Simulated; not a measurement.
# Zr2F6, PBE: a self-consistent calculation at fixed positions

Program: an electronic-structure code (development build), plane waves with its own PAW datasets. The cell is a known structure type with other elements put in, at an estimated volume. It was generated, and needn't be a real material.

## Input

Lengths are in Å, energies in eV and positions fractional. Keys for the starting density, mixing and convergence are left out.

```yaml
crystal:
  lattice:
    - [5.147648, 0.0, 0.0]
    - [-2.573824, 4.457996, 0.0]
    - [-2.573824, 1.485999, 4.61627]
  atoms:
    - { symbol: Zr, position: [0.0, 0.0, 0.0] }
    - { symbol: Zr, position: [0.5, 0.5, 0.5] }
    - { symbol: F, position: [0.8523, 0.3523, 0.75] }
    - { symbol: F, position: [0.6477, 0.75, 0.75] }
    - { symbol: F, position: [0.25, 0.1477, 0.75] }
    - { symbol: F, position: [0.1477, 0.6477, 0.25] }
    - { symbol: F, position: [0.3523, 0.25, 0.25] }
    - { symbol: F, position: [0.75, 0.8523, 0.25] }
kpoints:
  mp_grid: { grid: [4, 4, 4], shift: [0.0, 0.0, 0.0] }
magnetization:
  spin_polarized: false
scf:
  occupations: { method: gaussian, width: 0.0765 }
  lower_state_search: "off"
hamiltonian:
  pseudopotentials: { kind: paw }
  xc: pbe
basis:
  ecutwfc: 420
```

## Result

- Free energy: -13224.1580 eV per cell, -1653.0198 eV per atom (its zero depends on the PAW datasets)
- Energy extrapolated to zero smearing: -13224.1424 eV per cell
- Valence electrons: 66
- k-points at the start of the run: 13
- Spin: not polarised

Electrons near each atom are the smooth valence density's integral over a sphere (radii in Å: Zr 1.40, F 0.96). The spheres may overlap, only waves up to 11 Å⁻¹ are summed, and the values aren't ionic charges.

| Atom | Electrons |
|---|---|
| Zr 1 | 11.28 |
| Zr 2 | 11.28 |
| F 3 | 6.86 |
| F 4 | 6.86 |
| F 5 | 6.86 |
| F 6 | 6.86 |
| F 7 | 6.86 |
| F 8 | 6.86 |

Long-wave Fourier components of the smooth valence density, as its integral over the cell times exp(-iG·r), in electrons:

| h k l | d, Å | Re | Im |
|---|---|---|---|
| 0 1 1 | 3.748 | 22.0 | 0.00 |
| 1 0 -1 | 3.748 | 22.0 | 0.00 |
| 1 -1 0 | 3.748 | 22.0 | 0.00 |
| 0 1 -1 | 2.734 | 4.54 | 0.00 |
| 1 0 1 | 2.734 | 4.54 | 0.00 |
| 1 -1 -2 | 2.734 | 4.54 | 0.00 |
| 1 -2 -1 | 2.574 | -3.19 | 0.00 |
| 2 -1 -1 | 2.574 | -3.19 | 0.00 |
| 1 1 0 | 2.574 | -3.19 | 0.00 |
| 0 0 2 | 2.308 | -19.1 | 0.00 |
| 1 1 1 | 2.248 | 19.4 | 0.00 |
| 1 -2 0 | 2.248 | 19.4 | 0.00 |
| 1 -2 -2 | 2.248 | -19.4 | 0.00 |
| 2 -1 0 | 2.248 | -19.4 | 0.00 |

This state isn't known to be the ground state.
